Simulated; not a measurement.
# Ni4Zn2Si2S8, r2SCAN: a self-consistent calculation at fixed positions

Program: an electronic-structure code (development build), plane waves with its own PAW datasets. The cell is a known structure type with other elements put in, then strained and with its atoms displaced. It was generated, and needn't be a real material.

## Input

Lengths are in Å, energies in eV and positions fractional. Keys for the starting density, mixing and convergence are left out.

```yaml
crystal:
  lattice:
    - [7.02142, -0.189217, -0.010181]
    - [-0.162827, 6.262479, -0.0962]
    - [-0.008404, -0.092281, 5.873432]
  atoms:
    - { symbol: Ni, position: [0.249315, 0.170321, 0.341024] }
    - { symbol: Ni, position: [0.255345, 0.823834, 0.844195] }
    - { symbol: Ni, position: [0.760104, 0.176176, 0.333956] }
    - { symbol: Ni, position: [0.743349, 0.810201, 0.842207] }
    - { symbol: Zn, position: [0.991257, 0.354438, 0.831539] }
    - { symbol: Zn, position: [0.503063, 0.652306, 0.335489] }
    - { symbol: Si, position: [0.006895, 0.680325, 0.341383] }
    - { symbol: Si, position: [0.493375, 0.319454, 0.842114] }
    - { symbol: S, position: [0.98847, 0.354794, 0.454169] }
    - { symbol: S, position: [0.505648, 0.640417, 0.960371] }
    - { symbol: S, position: [0.002964, 0.668499, 7.5e-05] }
    - { symbol: S, position: [0.498515, 0.3227, 0.489656] }
    - { symbol: S, position: [0.262321, 0.176684, 0.954272] }
    - { symbol: S, position: [0.23849, 0.829233, 0.469914] }
    - { symbol: S, position: [0.737382, 0.169053, 0.949672] }
    - { symbol: S, position: [0.777598, 0.824058, 0.460042] }
kpoints:
  mp_grid: { grid: [3, 3, 3], shift: [0.5, 0.5, 0.0] }
magnetization:
  spin_polarized: false
scf:
  occupations: { method: fermi_dirac }
  lower_state_search: "off"
hamiltonian:
  pseudopotentials: { kind: paw }
  xc: r2scan
basis:
  ecutwfc: 500
```

## Result

- Free energy: -38563.8975 eV per cell, -2410.2436 eV per atom (its zero depends on the PAW datasets)
- Energy extrapolated to zero smearing: -38563.6875 eV per cell
- Valence electrons: 152
- k-points at the start of the run: 14
- Spin: not polarised

Electrons near each atom are the smooth valence density's integral over a sphere (radii in Å: Ni 1.38, Zn 1.40, Si 1.40, S 1.32). The spheres may overlap, only waves up to 11 Å⁻¹ are summed, and the values aren't ionic charges.

| Atom | Electrons |
|---|---|
| Ni 1 | 17.90 |
| Ni 2 | 17.92 |
| Ni 3 | 18.02 |
| Ni 4 | 17.98 |
| Zn 5 | 11.79 |
| Zn 6 | 11.66 |
| Si 7 | 4.71 |
| Si 8 | 4.56 |
| S 9 | 5.83 |
| S 10 | 5.85 |
| S 11 | 5.84 |
| S 12 | 5.78 |
| S 13 | 5.78 |
| S 14 | 5.80 |
| S 15 | 5.70 |
| S 16 | 5.74 |

Long-wave Fourier components of the smooth valence density, as its integral over the cell times exp(-iG·r), in electrons:

| h k l | d, Å | Re | Im |
|---|---|---|---|
| 1 0 0 | 7.014 | 0.31 | 0.87 |
| 0 1 0 | 6.253 | 12.3 | 0.93 |
| 0 0 1 | 5.871 | 0.64 | -0.23 |
| 1 -1 0 | 4.796 | -0.29 | 9.37 |
| 1 1 0 | 4.550 | -0.26 | -14.1 |
| 1 0 -1 | 4.511 | 4.98 | -8.82 |
| 1 0 1 | 4.493 | 5.18 | 9.84 |
| 0 1 -1 | 4.349 | 27.6 | 21.1 |
| 0 1 1 | 4.215 | -29.4 | 17.9 |
| 1 -1 1 | 3.753 | -4.38 | -7.54 |
| 1 -1 -1 | 3.676 | -5.78 | 7.99 |
| 1 1 -1 | 3.641 | -5.72 | 8.62 |
| 1 1 1 | 3.553 | -3.94 | -8.75 |
| 2 0 0 | 3.507 | -37.0 | 2.98 |

This state isn't known to be the ground state.
